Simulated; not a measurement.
# O2CH2, revPBE: a self-consistent calculation at fixed positions

Program: an electronic-structure code (development build), plane waves with its own PAW datasets. The system is an isolated atom, molecule or cluster in a periodic box.

## Input

Lengths are in Å, energies in eV and positions fractional. Keys for the starting density, mixing and convergence are left out.

```yaml
crystal:
  lattice:
    - [10.888355, 0.0, 0.0]
    - [0.0, 10.800377, 0.0]
    - [0.0, 0.0, 11.143784]
  atoms:
    - { symbol: O, position: [0.588609316, 0.494912507, 0.598038884] }
    - { symbol: C, position: [0.498513714, 0.543976734, 0.516154031] }
    - { symbol: O, position: [0.514043715, 0.535680683, 0.401961116] }
    - { symbol: H, position: [0.573540921, 0.414741802, 0.596081702] }
    - { symbol: H, position: [0.411390684, 0.585258198, 0.54935741] }
kpoints:
  mp_grid: { grid: [1, 1, 1], shift: [0.0, 0.0, 0.0] }
magnetization:
  spin_polarized: true
scf:
  occupations: { method: fermi_dirac, width: 0.0496 }
hamiltonian:
  pseudopotentials: { kind: paw }
  xc: revpbe
total_charge: 1
basis:
  ecutwfc: 420
```

## Result

- Free energy: -1410.3393 eV per cell, -282.0679 eV per atom (its zero depends on the PAW datasets)
- Energy extrapolated to zero smearing: -1410.3382 eV per cell
- Valence electrons: 17
- k-points at the start of the run: 1
- Spin: collinear
- Total spin moment of the cell: about 1.0 μB

Electrons near each atom are the smooth valence density's integral over a sphere (radii in Å: O 0.95, C 1.06, H 0.66). The spheres may overlap, only waves up to 11 Å⁻¹ are summed, and the values aren't ionic charges. The spin moments are the program's own, from other spheres that don't overlap.

| Atom | Electrons | Spin moment, μB |
|---|---|---|
| O 1 | 5.90 | 0.06 |
| C 2 | 4.74 | -0.02 |
| O 3 | 5.55 | 0.47 |
| H 4 | 1.28 | 0.00 |
| H 5 | 0.80 | 0.02 |

Long-wave Fourier components of the smooth valence density, as its integral over the cell times exp(-iG·r), in electrons:

| h k l | d, Å | Re | Im |
|---|---|---|---|
| 0 0 1 | 11.144 | -14.2 | 1.08 |
| 1 0 0 | 10.888 | -15.4 | 3.50 |
| 0 1 0 | 10.800 | -16.0 | 2.08 |
| 1 0 1 | 7.788 | 11.4 | -3.22 |
| 1 0 -1 | 7.788 | 14.4 | -2.24 |
| 0 1 1 | 7.756 | 14.2 | -2.90 |
| 0 1 -1 | 7.756 | 12.6 | -0.80 |
| 1 1 0 | 7.668 | 14.9 | -5.44 |
| 1 -1 0 | 7.668 | 14.2 | -1.40 |
| 1 1 1 | 6.317 | -11.7 | 5.19 |
| 1 1 -1 | 6.317 | -13.2 | 3.74 |
| 1 -1 1 | 6.317 | -9.63 | 1.12 |
| 1 -1 -1 | 6.317 | -14.1 | 0.65 |
| 0 0 2 | 5.572 | 7.38 | -1.79 |

This state isn't known to be the ground state.
